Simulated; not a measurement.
# Tl3S3As, r2SCAN0: a self-consistent calculation at fixed positions

Program: an electronic-structure code (development build), plane waves with its own PAW datasets. The cell is a known structure type with other elements put in, at an estimated volume. It was generated, and needn't be a real material.

## Input

Lengths are in Å, energies in eV and positions fractional. Keys for the starting density, mixing and convergence are left out.

```yaml
crystal:
  lattice:
    - [4.825294, 2.785881, 2.312103]
    - [-4.825294, 2.785881, 2.312103]
    - [0.0, -5.571772, 2.312103]
  atoms:
    - { symbol: Tl, position: [0.2052, 0.2052, 0.5896] }
    - { symbol: Tl, position: [0.5896, 0.2052, 0.2052] }
    - { symbol: Tl, position: [0.2052, 0.5896, 0.2052] }
    - { symbol: S, position: [0.6532, 0.6532, 0.0376] }
    - { symbol: S, position: [0.0376, 0.6532, 0.6532] }
    - { symbol: S, position: [0.6532, 0.0376, 0.6532] }
    - { symbol: As, position: [0.745, 0.745, 0.745] }
kpoints:
  mp_grid: { grid: [2, 2, 2], shift: [0, 0, 0] }
magnetization:
  spin_polarized: false
scf:
  occupations: { method: fermi_dirac, width: 0.0289 }
hamiltonian:
  pseudopotentials: { kind: paw }
  xc: r2scan0
basis:
  ecutwfc: 500
```

## Result

The hybrid ran on the mesh above. Its free energy and density were then corrected to a 4×4×4 mesh, by adding the change that an r2SCAN run showed between the two meshes.

- Free energy: -41949.1400 eV per cell, -5992.7343 eV per atom (its zero depends on the PAW datasets)
- Valence electrons: 72
- k-points at the start of the run: 4
- Spin: not polarised

Electrons near each atom are the smooth valence density's integral over a sphere (radii in Å: Tl 1.40, S 1.32, As 1.40). The spheres may overlap, only waves up to 11 Å⁻¹ are summed, and the values aren't ionic charges.

| Atom | Electrons |
|---|---|
| Tl 1 | 11.16 |
| Tl 2 | 11.16 |
| Tl 3 | 11.16 |
| S 4 | 5.35 |
| S 5 | 5.35 |
| S 6 | 5.35 |
| As 7 | 14.50 |

Long-wave Fourier components of the smooth valence density, as its integral over the cell times exp(-iG·r), in electrons:

| h k l | d, Å | Re | Im |
|---|---|---|---|
| 0 0 1 | 5.338 | -4.25 | 5.16 |
| 0 1 0 | 5.338 | -4.25 | 5.16 |
| 1 0 0 | 5.338 | -4.25 | 5.16 |
| 0 1 -1 | 4.825 | 5.38 | 0.00 |
| 1 0 -1 | 4.825 | 5.38 | 0.00 |
| 1 -1 0 | 4.825 | 5.38 | 0.00 |
| 1 1 -1 | 3.579 | -4.60 | 22.0 |
| 1 -1 1 | 3.579 | -4.60 | 22.0 |
| 1 -1 -1 | 3.579 | -4.60 | -22.0 |
| 0 1 1 | 3.203 | -15.5 | 12.2 |
| 1 0 1 | 3.203 | -15.5 | 12.2 |
| 1 1 0 | 3.203 | -15.5 | 12.2 |
| 0 1 -2 | 2.875 | 6.99 | -8.72 |
| 0 2 -1 | 2.875 | 6.99 | 8.72 |

This state isn't known to be the ground state.
